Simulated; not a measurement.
# Lu2Hg2O2, a composed functional: a self-consistent calculation at fixed positions

Program: an electronic-structure code (development build), plane waves with its own PAW datasets. The cell is a known structure type with other elements put in, at an estimated volume. It was generated, and needn't be a real material.

## Input

Lengths are in Å, energies in eV and positions fractional. Keys for the starting density, mixing and convergence are left out.

```yaml
crystal:
  lattice:
    - [3.530498, 0.0, 0.0]
    - [0.0, 3.530498, 0.0]
    - [0.0, 0.0, 8.407865]
  atoms:
    - { symbol: Lu, position: [0.75, 0.75, 0.38386] }
    - { symbol: Lu, position: [0.25, 0.25, 0.61614] }
    - { symbol: Hg, position: [0.25, 0.25, 0.17918] }
    - { symbol: Hg, position: [0.75, 0.75, 0.82082] }
    - { symbol: O, position: [0.75, 0.25, 0.5] }
    - { symbol: O, position: [0.25, 0.75, 0.5] }
kpoints:
  mp_grid: { grid: [5, 5, 2], shift: [0.0, 0.0, 0.0] }
magnetization:
  spin_polarized: false
scf:
  occupations: { method: fermi_dirac }
  lower_state_search: "off"
hamiltonian:
  pseudopotentials: { kind: paw }
  xc:
    exchange: { pbe: { weight: 1.0, kappa: 1.192, mu: 0.2512 } }
    correlation: pbe
basis:
  ecutwfc: 420
```

## Result

- Free energy: -58470.3705 eV per cell, -9745.0617 eV per atom (its zero depends on the PAW datasets)
- Energy extrapolated to zero smearing: -58470.3301 eV per cell
- Valence electrons: 102
- k-points at the start of the run: 12
- Spin: not polarised

Electrons near each atom are the smooth valence density's integral over a sphere (radii in Å: Lu 1.40, Hg 1.40, O 0.95). The spheres may overlap, only waves up to 11 Å⁻¹ are summed, and the values aren't ionic charges.

| Atom | Electrons |
|---|---|
| Lu 1 | 23.78 |
| Lu 2 | 23.78 |
| Hg 3 | 18.61 |
| Hg 4 | 18.61 |
| O 5 | 6.02 |
| O 6 | 6.02 |

Long-wave Fourier components of the smooth valence density, as its integral over the cell times exp(-iG·r), in electrons:

| h k l | d, Å | Re | Im |
|---|---|---|---|
| 0 0 1 | 8.408 | -30.5 | 0.00 |
| 0 0 2 | 4.204 | -4.70 | 0.00 |
| 0 1 1 | 3.255 | 0.03 | 0.00 |
| 0 1 -1 | 3.255 | -0.03 | 0.00 |
| 1 0 1 | 3.255 | 0.03 | 0.00 |
| 1 0 -1 | 3.255 | -0.03 | 0.00 |
| 0 0 3 | 2.803 | -12.5 | 0.00 |
| 0 1 2 | 2.704 | -49.7 | 0.00 |
| 0 1 -2 | 2.704 | 49.7 | 0.00 |
| 1 0 2 | 2.704 | -49.7 | 0.00 |
| 1 0 -2 | 2.704 | 49.7 | 0.00 |
| 1 1 0 | 2.496 | -43.4 | 0.00 |
| 1 -1 0 | 2.496 | 43.4 | 0.00 |
| 1 1 1 | 2.393 | 5.91 | 0.00 |

This state isn't known to be the ground state.
